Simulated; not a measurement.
# Sr2F12Cr2Te, PBE: a self-consistent calculation at fixed positions

Program: an electronic-structure code (development build), plane waves with its own PAW datasets. The cell is a crystal's, with a point defect. It was generated, and needn't be a real material.

## Input

Lengths are in Å, energies in eV and positions fractional. Keys for the starting density, mixing and convergence are left out.

```yaml
crystal:
  lattice:
    - [3.710058, 2.098594, 2.310189]
    - [-3.81094, -2.078894, 4.759453]
    - [3.761011, -6.30609, -0.069921]
  atoms:
    - { symbol: Sr, position: [0.475082, 0.488009, 0.001349] }
    - { symbol: Sr, position: [0.51138, 0.006864, 0.497879] }
    - { symbol: F, position: [0.248831, 0.063837, 0.202938] }
    - { symbol: F, position: [0.25932, 0.579874, 0.697111] }
    - { symbol: F, position: [0.240997, 0.565101, 0.303341] }
    - { symbol: F, position: [0.269958, 0.094198, 0.80319] }
    - { symbol: F, position: [0.897374, 0.280928, 0.989964] }
    - { symbol: F, position: [0.908048, 0.7806, 0.491647] }
    - { symbol: F, position: [0.740342, 0.406736, 0.320959] }
    - { symbol: F, position: [0.739463, 0.933128, 0.810104] }
    - { symbol: F, position: [0.101117, 0.735578, 0.015475] }
    - { symbol: F, position: [0.109571, 0.228735, 0.487533] }
    - { symbol: F, position: [0.737164, 0.93682, 0.182708] }
    - { symbol: F, position: [0.741357, 0.421278, 0.664001] }
    - { symbol: Cr, position: [0.016947, 0.007476, 0.000622] }
    - { symbol: Cr, position: [0.00844, 0.479655, 0.51466] }
    - { symbol: Te, position: [0.013993, 0.704133, 0.211904] }
kpoints:
  mp_grid: { grid: [4, 3, 3], shift: [0.0, 0.0, 0.5] }
magnetization:
  spin_polarized: false
scf:
  occupations: { method: fermi_dirac }
  lower_state_search: "off"
hamiltonian:
  pseudopotentials: { kind: paw }
  xc: pbe
basis:
  ecutwfc: 420
```

## Result

- Free energy: -30520.1807 eV per cell, -1795.3047 eV per atom (its zero depends on the PAW datasets)
- Energy extrapolated to zero smearing: -30519.8196 eV per cell
- Valence electrons: 148
- k-points at the start of the run: 19
- Spin: not polarised

Electrons near each atom are the smooth valence density's integral over a sphere (radii in Å: Sr 1.40, F 0.96, Cr 1.40, Te 1.40). The spheres may overlap, only waves up to 11 Å⁻¹ are summed, and the values aren't ionic charges.

| Atom | Electrons |
|---|---|
| Sr 1 | 7.98 |
| Sr 2 | 7.92 |
| F 3 | 6.76 |
| F 4 | 6.73 |
| F 5 | 6.96 |
| F 6 | 6.71 |
| F 7 | 6.69 |
| F 8 | 6.73 |
| F 9 | 6.76 |
| F 10 | 6.69 |
| F 11 | 7.30 |
| F 12 | 6.74 |
| F 13 | 6.77 |
| F 14 | 6.80 |
| Cr 15 | 14.73 |
| Cr 16 | 15.47 |
| Te 17 | 16.91 |

Long-wave Fourier components of the smooth valence density, as its integral over the cell times exp(-iG·r), in electrons:

| h k l | d, Å | Re | Im |
|---|---|---|---|
| 0 0 1 | 7.339 | 1.97 | -14.0 |
| 0 1 0 | 6.250 | -2.72 | 7.73 |
| 0 1 -1 | 4.830 | 9.26 | 3.02 |
| 1 0 0 | 4.706 | 39.7 | -3.66 |
| 0 1 1 | 4.689 | 33.6 | 6.47 |
| 1 -1 0 | 4.286 | -5.67 | -9.06 |
| 1 0 1 | 3.976 | 0.97 | -14.2 |
| 1 0 -1 | 3.947 | 3.67 | 9.78 |
| 1 -1 1 | 3.747 | 10.4 | 1.40 |
| 0 0 2 | 3.669 | 11.7 | -6.37 |
| 1 -1 -1 | 3.657 | 32.5 | -5.61 |
| 1 1 0 | 3.389 | -1.92 | 10.7 |
| 0 1 -2 | 3.207 | -6.46 | -14.1 |
| 0 2 0 | 3.125 | 24.7 | -1.54 |

This state isn't known to be the ground state.
